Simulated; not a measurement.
# In2Fe2O6, PBE: a self-consistent calculation at fixed positions

Program: an electronic-structure code (development build), plane waves with its own PAW datasets. The cell matches entry 2009424 of the Crystallography Open Database, at 1.005 times its volume per atom.

## Input

Lengths are in Å, energies in eV and positions fractional. Keys for the starting density, mixing and convergence are left out.

```yaml
crystal:
  lattice:
    - [3.3327, 0.0, 0.0]
    - [-1.66635, 2.886206, 0.0]
    - [0.0, 0.0, 12.195858]
  atoms:
    - { symbol: In, position: [0.0, 0.0, 0.0] }
    - { symbol: In, position: [0.0, 0.0, 0.5] }
    - { symbol: Fe, position: [0.66667, 0.33333, 0.25] }
    - { symbol: Fe, position: [0.33333, 0.66667, 0.75] }
    - { symbol: O, position: [0.66667, 0.33333, 0.085] }
    - { symbol: O, position: [0.33333, 0.66667, 0.585] }
    - { symbol: O, position: [0.66667, 0.33333, 0.415] }
    - { symbol: O, position: [0.33333, 0.66667, 0.915] }
    - { symbol: O, position: [0.0, 0.0, 0.25] }
    - { symbol: O, position: [0.0, 0.0, 0.75] }
kpoints:
  mp_grid: { grid: [6, 6, 2], shift: [0.0, 0.0, 0.0] }
magnetization:
  spin_polarized: false
scf:
  occupations: { method: fermi_dirac }
  lower_state_search: "off"
hamiltonian:
  pseudopotentials: { kind: paw }
  xc: pbe
basis:
  ecutwfc: 420
```

## Result

- Free energy: -23558.3291 eV per cell, -2355.8329 eV per atom (its zero depends on the PAW datasets)
- Energy extrapolated to zero smearing: -23558.1338 eV per cell
- Valence electrons: 94
- k-points at the start of the run: 14
- Spin: not polarised

Electrons near each atom are the smooth valence density's integral over a sphere (radii in Å: In 1.40, Fe 1.40, O 0.95). The spheres may overlap, only waves up to 11 Å⁻¹ are summed, and the values aren't ionic charges.

| Atom | Electrons |
|---|---|
| In 1 | 11.65 |
| In 2 | 11.65 |
| Fe 3 | 16.17 |
| Fe 4 | 16.17 |
| O 5 | 5.68 |
| O 6 | 5.68 |
| O 7 | 5.68 |
| O 8 | 5.68 |
| O 9 | 5.63 |
| O 10 | 5.63 |

Long-wave Fourier components of the smooth valence density, as its integral over the cell times exp(-iG·r), in electrons:

| h k l | d, Å | Re | Im |
|---|---|---|---|
| 0 0 2 | 6.098 | -7.15 | 0.00 |
| 0 0 4 | 3.049 | 37.2 | 0.00 |
| 0 1 0 | 2.886 | 3.41 | 0.00 |
| 1 0 0 | 2.886 | 3.41 | 0.00 |
| 1 -1 0 | 2.886 | 3.41 | 0.00 |
| 0 1 1 | 2.809 | -26.5 | 0.00 |
| 0 1 -1 | 2.809 | 26.5 | 0.00 |
| 1 0 1 | 2.809 | 26.5 | 0.00 |
| 1 0 -1 | 2.809 | -26.5 | 0.00 |
| 1 -1 1 | 2.809 | -26.5 | 0.00 |
| 1 -1 -1 | 2.809 | 26.5 | 0.00 |
| 0 1 2 | 2.609 | 11.7 | 0.00 |
| 0 1 -2 | 2.609 | 11.7 | 0.00 |
| 1 0 2 | 2.609 | 11.7 | 0.00 |

This state isn't known to be the ground state.
